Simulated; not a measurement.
# SiGa2La3Tl3, PBE with spin-orbit coupling: a self-consistent calculation at fixed positions

Program: an electronic-structure code (development build), plane waves with its own PAW datasets. The cell is a known structure type with other elements put in, at an estimated volume. It was generated, and needn't be a real material.

## Input

Lengths are in Å, energies in eV and positions fractional. Keys for the starting density, mixing and convergence are left out.

```yaml
crystal:
  lattice:
    - [3.838584, 6.648621, 0.0]
    - [-3.838584, 6.648621, 0.0]
    - [0.0, 0.0, 4.681119]
  atoms:
    - { symbol: Si, position: [0.0, 0.0, 0.5] }
    - { symbol: Ga, position: [0.3333, 0.3334, 0.0] }
    - { symbol: Ga, position: [0.6667, 0.6666, 0.0] }
    - { symbol: La, position: [0.569, 0.431, 0.5] }
    - { symbol: La, position: [0.431, 0.0, 0.5] }
    - { symbol: La, position: [0.0, 0.569, 0.5] }
    - { symbol: Tl, position: [0.261, 0.739, 0.0] }
    - { symbol: Tl, position: [0.739, 0.0, 0.0] }
    - { symbol: Tl, position: [0.0, 0.261, 0.0] }
kpoints:
  mp_grid: { grid: [3, 3, 4], shift: [0.0, 0.0, 0.0] }
magnetization:
  noncollinear: true
  spin_orbit: true
scf:
  occupations: { method: fermi_dirac }
hamiltonian:
  pseudopotentials: { kind: paw_fr }
  xc: pbe
basis:
  ecutwfc: 420
```

## Result

- Free energy: -61411.3511 eV per cell, -6823.4835 eV per atom (its zero depends on the PAW datasets)
- Energy extrapolated to zero smearing: -61411.2429 eV per cell
- Valence electrons: 102
- k-points at the start of the run: 12
- Spin: spinor wavefunctions, with every site's spin moment under 0.01 μB

Electrons near each atom are the smooth valence density's integral over a sphere (radii in Å: Si 1.40, Ga 1.40, La 1.40, Tl 1.40). The spheres may overlap, only waves up to 11 Å⁻¹ are summed, and the values aren't ionic charges.

| Atom | Electrons |
|---|---|
| Si 1 | 2.92 |
| Ga 2 | 12.05 |
| Ga 3 | 12.05 |
| La 4 | 8.21 |
| La 5 | 8.21 |
| La 6 | 8.21 |
| Tl 7 | 11.38 |
| Tl 8 | 11.38 |
| Tl 9 | 11.38 |

Long-wave Fourier components of the smooth valence density, as its integral over the cell times exp(-iG·r), in electrons:

| h k l | d, Å | Re | Im |
|---|---|---|---|
| 0 1 0 | 6.649 | -6.20 | 0.00 |
| 1 0 0 | 6.649 | -6.19 | 0.00 |
| 1 1 0 | 6.649 | -6.19 | 0.00 |
| 0 0 1 | 4.681 | 28.3 | 0.00 |
| 1 2 0 | 3.839 | 6.16 | 9.40 |
| 1 -1 0 | 3.839 | 6.16 | 9.40 |
| 2 1 0 | 3.839 | 6.16 | -9.40 |
| 0 2 0 | 3.324 | -5.17 | 0.00 |
| 2 0 0 | 3.324 | -5.19 | 0.00 |
| 2 2 0 | 3.324 | -5.19 | 0.00 |
| 1 2 1 | 2.968 | 13.8 | 20.8 |
| 1 2 -1 | 2.968 | 13.8 | 20.8 |
| 1 -1 1 | 2.968 | 13.8 | 20.8 |
| 1 -1 -1 | 2.968 | 13.8 | 20.8 |

This state isn't known to be the ground state.
